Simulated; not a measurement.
# Ta6Sb2, a composed functional: a self-consistent calculation at fixed positions

Program: an electronic-structure code (development build), plane waves with its own PAW datasets. The cell is disordered. It was generated, and needn't be a real material.

## Input

Lengths are in Å, energies in eV and positions fractional. Keys for the starting density, mixing and convergence are left out.

```yaml
crystal:
  lattice:
    - [4.906892, 0.03295, 0.462546]
    - [-0.883341, 5.97129, 0.645902]
    - [-0.232133, 0.113966, 5.242338]
  atoms:
    - { symbol: Ta, position: [0.157703, 0.242318, 0.019063] }
    - { symbol: Ta, position: [0.709741, 0.437033, 0.167745] }
    - { symbol: Ta, position: [0.331541, 0.673369, 0.378098] }
    - { symbol: Ta, position: [0.748599, 0.40026, 0.667673] }
    - { symbol: Ta, position: [0.927993, 0.95045, 0.463395] }
    - { symbol: Ta, position: [0.60782, 0.015271, 0.018144] }
    - { symbol: Sb, position: [0.410186, 0.645042, 0.859044] }
    - { symbol: Sb, position: [0.031241, 0.812016, 0.015595] }
kpoints:
  mp_grid: { grid: [4, 3, 4], shift: [0.5, 0.5, 0.0] }
magnetization:
  spin_polarized: false
scf:
  occupations: { method: fermi_dirac, width: 0.1018 }
  lower_state_search: "off"
hamiltonian:
  pseudopotentials: { kind: paw }
  xc: { exchange: r2scan, correlation: pbesol }
basis:
  ecutwfc: 500
```

## Result

- Free energy: -72745.3512 eV per cell, -9093.1689 eV per atom (its zero depends on the PAW datasets)
- Energy extrapolated to zero smearing: -72745.2554 eV per cell
- Valence electrons: 108
- k-points at the start of the run: 24
- Spin: not polarised

Electrons near each atom are the smooth valence density's integral over a sphere (radii in Å: Ta 1.40, Sb 1.40). The spheres may overlap, only waves up to 11 Å⁻¹ are summed, and the values aren't ionic charges.

| Atom | Electrons |
|---|---|
| Ta 1 | 11.49 |
| Ta 2 | 11.71 |
| Ta 3 | 11.50 |
| Ta 4 | 11.35 |
| Ta 5 | 11.14 |
| Ta 6 | 11.66 |
| Sb 7 | 14.06 |
| Sb 8 | 14.01 |

Long-wave Fourier components of the smooth valence density, as its integral over the cell times exp(-iG·r), in electrons:

| h k l | d, Å | Re | Im |
|---|---|---|---|
| 0 1 0 | 5.960 | -5.12 | 12.5 |
| 0 0 1 | 5.189 | 22.9 | -3.62 |
| 1 0 0 | 4.877 | 0.70 | 4.41 |
| 0 1 1 | 4.221 | 4.22 | -6.62 |
| 1 -1 0 | 4.055 | 0.87 | 2.16 |
| 1 0 1 | 3.681 | -2.95 | -10.3 |
| 0 1 -1 | 3.665 | 2.52 | 3.55 |
| 1 1 0 | 3.545 | 26.0 | -1.60 |
| 1 0 -1 | 3.438 | -1.89 | -0.59 |
| 1 -1 -1 | 3.259 | 4.00 | -0.44 |
| 1 -1 1 | 3.135 | -3.87 | -2.88 |
| 1 1 1 | 3.129 | -5.40 | 3.29 |
| 0 2 0 | 2.980 | -0.43 | 4.94 |
| 1 1 -1 | 2.760 | -11.4 | 0.34 |

This state isn't known to be the ground state.
